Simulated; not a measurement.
# Nb4Pt4Ge4, PBE: a self-consistent calculation at fixed positions

Program: an electronic-structure code (development build), plane waves with its own PAW datasets. The cell is a known structure type with other elements put in, at an estimated volume. It was generated, and needn't be a real material.

## Input

Lengths are in Å, energies in eV and positions fractional. Keys for the starting density, mixing and convergence are left out.

```yaml
crystal:
  lattice:
    - [6.549034, 0.0, 0.0]
    - [0.0, 3.899183, 0.0]
    - [0.0, 0.0, 7.514381]
  atoms:
    - { symbol: Nb, position: [0.0264, 0.25, 0.1687] }
    - { symbol: Nb, position: [0.4736, 0.75, 0.6687] }
    - { symbol: Nb, position: [0.5264, 0.25, 0.3313] }
    - { symbol: Nb, position: [0.9736, 0.75, 0.8313] }
    - { symbol: Pt, position: [0.1506, 0.25, 0.5637] }
    - { symbol: Pt, position: [0.3494, 0.75, 0.0637] }
    - { symbol: Pt, position: [0.6506, 0.25, 0.9363] }
    - { symbol: Pt, position: [0.8494, 0.75, 0.4363] }
    - { symbol: Ge, position: [0.7706, 0.25, 0.6308] }
    - { symbol: Ge, position: [0.7294, 0.75, 0.1308] }
    - { symbol: Ge, position: [0.2706, 0.25, 0.8692] }
    - { symbol: Ge, position: [0.2294, 0.75, 0.3692] }
kpoints:
  mp_grid: { grid: [3, 5, 3], shift: [0.0, 0.0, 0.0] }
magnetization:
  spin_polarized: false
scf:
  occupations: { method: methfessel_paxton, width: 0.0341 }
  lower_state_search: "off"
hamiltonian:
  pseudopotentials: { kind: paw }
  xc: pbe
basis:
  ecutwfc: 420
```

## Result

- Free energy: -85487.4133 eV per cell, -7123.9511 eV per atom (its zero depends on the PAW datasets)
- Energy extrapolated to zero smearing: -85487.4126 eV per cell
- Valence electrons: 180
- k-points at the start of the run: 12
- Spin: not polarised

Electrons near each atom are the smooth valence density's integral over a sphere (radii in Å: Nb 1.40, Pt 1.40, Ge 1.40). The spheres may overlap, only waves up to 11 Å⁻¹ are summed, and the values aren't ionic charges.

| Atom | Electrons |
|---|---|
| Nb 1 | 11.24 |
| Nb 2 | 11.24 |
| Nb 3 | 11.24 |
| Nb 4 | 11.24 |
| Pt 5 | 17.30 |
| Pt 6 | 17.30 |
| Pt 7 | 17.30 |
| Pt 8 | 17.30 |
| Ge 9 | 13.62 |
| Ge 10 | 13.62 |
| Ge 11 | 13.62 |
| Ge 12 | 13.62 |

Long-wave Fourier components of the smooth valence density, as its integral over the cell times exp(-iG·r), in electrons:

| h k l | d, Å | Re | Im |
|---|---|---|---|
| 1 0 1 | 4.937 | -16.7 | 0.00 |
| 1 0 -1 | 4.937 | -16.7 | 0.00 |
| 0 0 2 | 3.757 | 15.4 | 0.00 |
| 0 1 1 | 3.461 | 22.4 | 0.00 |
| 0 1 -1 | 3.461 | -22.4 | 0.00 |
| 2 0 0 | 3.275 | -26.1 | 0.00 |
| 1 0 2 | 3.259 | 8.64 | 0.00 |
| 1 0 -2 | 3.259 | -8.64 | 0.00 |
| 1 1 1 | 3.060 | 4.37 | 0.00 |
| 1 1 -1 | 3.060 | 4.37 | 0.00 |
| 1 -1 1 | 3.060 | -4.37 | 0.00 |
| 1 -1 -1 | 3.060 | -4.37 | 0.00 |
| 2 0 1 | 3.002 | 1.17 | 0.00 |
| 2 0 -1 | 3.002 | -1.17 | 0.00 |

This state isn't known to be the ground state.
